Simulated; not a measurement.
# F4Au2I2O6Li2, PBE: a self-consistent calculation at fixed positions

Program: an electronic-structure code (development build), plane waves with its own PAW datasets. The cell is a stack of two films. It was generated, and needn't be a real material.

## Input

Lengths are in Å, energies in eV and positions fractional. Keys for the starting density, mixing and convergence are left out.

```yaml
crystal:
  lattice:
    - [5.399802, 0.025562, -0.043333]
    - [0.024814, 5.234017, 0.007657]
    - [-0.070942, 0.012913, 8.835625]
  atoms:
    - { symbol: F, position: [0.4645, 0.097673, 0.083777] }
    - { symbol: F, position: [0.378504, 0.622447, 0.261291] }
    - { symbol: F, position: [0.868277, 0.527451, 0.091678] }
    - { symbol: F, position: [0.941611, 0.003991, 0.282915] }
    - { symbol: Au, position: [0.150691, 0.825886, 0.106828] }
    - { symbol: Au, position: [0.652408, 0.312652, 0.269294] }
    - { symbol: I, position: [0.240023, 0.778883, 0.849379] }
    - { symbol: I, position: [0.249349, 0.28961, 0.448893] }
    - { symbol: O, position: [0.609098, 0.529754, 0.850409] }
    - { symbol: O, position: [0.936058, 0.048192, 0.848858] }
    - { symbol: O, position: [0.095624, 0.529735, 0.665691] }
    - { symbol: O, position: [0.965943, 0.021534, 0.459629] }
    - { symbol: O, position: [0.594663, 0.534802, 0.463252] }
    - { symbol: O, position: [0.449299, 0.025572, 0.657742] }
    - { symbol: Li, position: [0.762455, 0.804012, 0.66165] }
    - { symbol: Li, position: [0.750469, 0.296598, 0.660353] }
kpoints:
  mp_grid: { grid: [4, 4, 2], shift: [0.5, 0.0, 0.5] }
magnetization:
  spin_polarized: false
scf:
  occupations: { method: fermi_dirac }
  lower_state_search: "off"
hamiltonian:
  pseudopotentials: { kind: paw }
  xc: pbe
basis:
  ecutwfc: 420
```

## Result

- Free energy: -48347.6613 eV per cell, -3021.7288 eV per atom (its zero depends on the PAW datasets)
- Energy extrapolated to zero smearing: -48347.4735 eV per cell
- Valence electrons: 142
- k-points at the start of the run: 16
- Spin: not polarised

Electrons near each atom are the smooth valence density's integral over a sphere (radii in Å: F 0.96, Au 1.40, I 1.40, O 0.95, Li 1.40). The spheres may overlap, only waves up to 11 Å⁻¹ are summed, and the values aren't ionic charges.

| Atom | Electrons |
|---|---|
| F 1 | 6.61 |
| F 2 | 6.68 |
| F 3 | 6.60 |
| F 4 | 6.68 |
| Au 5 | 17.91 |
| Au 6 | 17.74 |
| I 7 | 14.96 |
| I 8 | 14.87 |
| O 9 | 5.32 |
| O 10 | 5.40 |
| O 11 | 5.43 |
| O 12 | 5.50 |
| O 13 | 5.46 |
| O 14 | 5.39 |
| Li 15 | 2.81 |
| Li 16 | 2.77 |

Long-wave Fourier components of the smooth valence density, as its integral over the cell times exp(-iG·r), in electrons:

| h k l | d, Å | Re | Im |
|---|---|---|---|
| 0 0 1 | 8.835 | 2.43 | -20.2 |
| 1 0 0 | 5.399 | 1.29 | -16.5 |
| 0 1 0 | 5.234 | 0.81 | 1.25 |
| 1 0 -1 | 4.640 | -1.37 | -8.07 |
| 1 0 1 | 4.574 | 13.4 | -0.86 |
| 0 1 1 | 4.509 | -7.75 | 31.2 |
| 0 1 -1 | 4.497 | 24.4 | 24.5 |
| 0 0 2 | 4.417 | -11.5 | 2.48 |
| 1 1 0 | 3.776 | 36.2 | 3.44 |
| 1 -1 0 | 3.740 | -6.70 | -24.5 |
| 1 1 -1 | 3.483 | 9.95 | 12.5 |
| 1 -1 -1 | 3.461 | -14.2 | -13.4 |
| 1 1 1 | 3.461 | 22.4 | -20.3 |
| 1 0 -2 | 3.446 | 6.73 | -8.93 |

This state isn't known to be the ground state.
